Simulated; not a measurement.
# Sr2B4Ir4, PBE: a self-consistent calculation at fixed positions

Program: an electronic-structure code (development build), plane waves with its own PAW datasets. The cell is strained, with displaced atoms. It was generated, and needn't be a real material.

## Input

Lengths are in Å, energies in eV and positions fractional. Keys for the starting density, mixing and convergence are left out.

```yaml
crystal:
  lattice:
    - [-0.027922, 4.800056, 3.180851]
    - [0.04137, -4.751603, 3.10525]
    - [5.355397, -0.063732, -3.131087]
  atoms:
    - { symbol: Sr, position: [0.987771, 0.977654, 0.008279] }
    - { symbol: Sr, position: [0.749783, 0.259674, 0.486573] }
    - { symbol: B, position: [0.281218, 0.659793, 0.951131] }
    - { symbol: B, position: [0.707961, 0.340227, 0.01273] }
    - { symbol: B, position: [0.441342, 0.563243, 0.486632] }
    - { symbol: B, position: [0.09732, 0.959473, 0.522245] }
    - { symbol: Ir, position: [0.42969, 0.358937, 0.76519] }
    - { symbol: Ir, position: [0.604637, 0.607491, 0.246949] }
    - { symbol: Ir, position: [0.359958, 0.898564, 0.755075] }
    - { symbol: Ir, position: [0.149813, 0.622977, 0.244569] }
kpoints:
  mp_grid: { grid: [4, 4, 4], shift: [0.5, 0.0, 0.5] }
magnetization:
  spin_polarized: false
scf:
  occupations: { method: fermi_dirac }
  lower_state_search: "off"
hamiltonian:
  pseudopotentials: { kind: paw }
  xc: pbe
basis:
  ecutwfc: 420
```

## Result

- Free energy: -55456.5264 eV per cell, -5545.6526 eV per atom (its zero depends on the PAW datasets)
- Energy extrapolated to zero smearing: -55456.4798 eV per cell
- Valence electrons: 100
- k-points at the start of the run: 32
- Spin: not polarised

Electrons near each atom are the smooth valence density's integral over a sphere (radii in Å: Sr 1.40, B 1.15, Ir 1.40). The spheres may overlap, only waves up to 11 Å⁻¹ are summed, and the values aren't ionic charges.

| Atom | Electrons |
|---|---|
| Sr 1 | 8.11 |
| Sr 2 | 8.13 |
| B 3 | 2.87 |
| B 4 | 3.28 |
| B 5 | 3.01 |
| B 6 | 3.08 |
| Ir 7 | 16.51 |
| Ir 8 | 16.26 |
| Ir 9 | 16.42 |
| Ir 10 | 16.24 |

Long-wave Fourier components of the smooth valence density, as its integral over the cell times exp(-iG·r), in electrons:

| h k l | d, Å | Re | Im |
|---|---|---|---|
| 0 0 1 | 5.362 | 2.49 | -0.44 |
| 1 -1 0 | 4.775 | -0.82 | -7.81 |
| 1 0 -1 | 4.751 | -10.2 | 12.6 |
| 1 0 0 | 4.735 | -18.0 | -13.4 |
| 0 1 0 | 4.710 | -13.7 | 10.9 |
| 0 1 -1 | 4.667 | -15.0 | -16.3 |
| 1 -1 -1 | 3.592 | -2.99 | 0.54 |
| 1 -1 1 | 3.540 | 16.3 | -1.56 |
| 1 1 -1 | 3.143 | -0.30 | 5.05 |
| 1 0 -2 | 2.967 | 19.8 | 20.8 |
| 0 1 1 | 2.964 | 16.6 | 20.4 |
| 1 0 1 | 2.956 | 13.9 | -16.8 |
| 0 1 -2 | 2.932 | 14.0 | -13.1 |
| 2 -1 -1 | 2.769 | 0.42 | 0.90 |

This state isn't known to be the ground state.
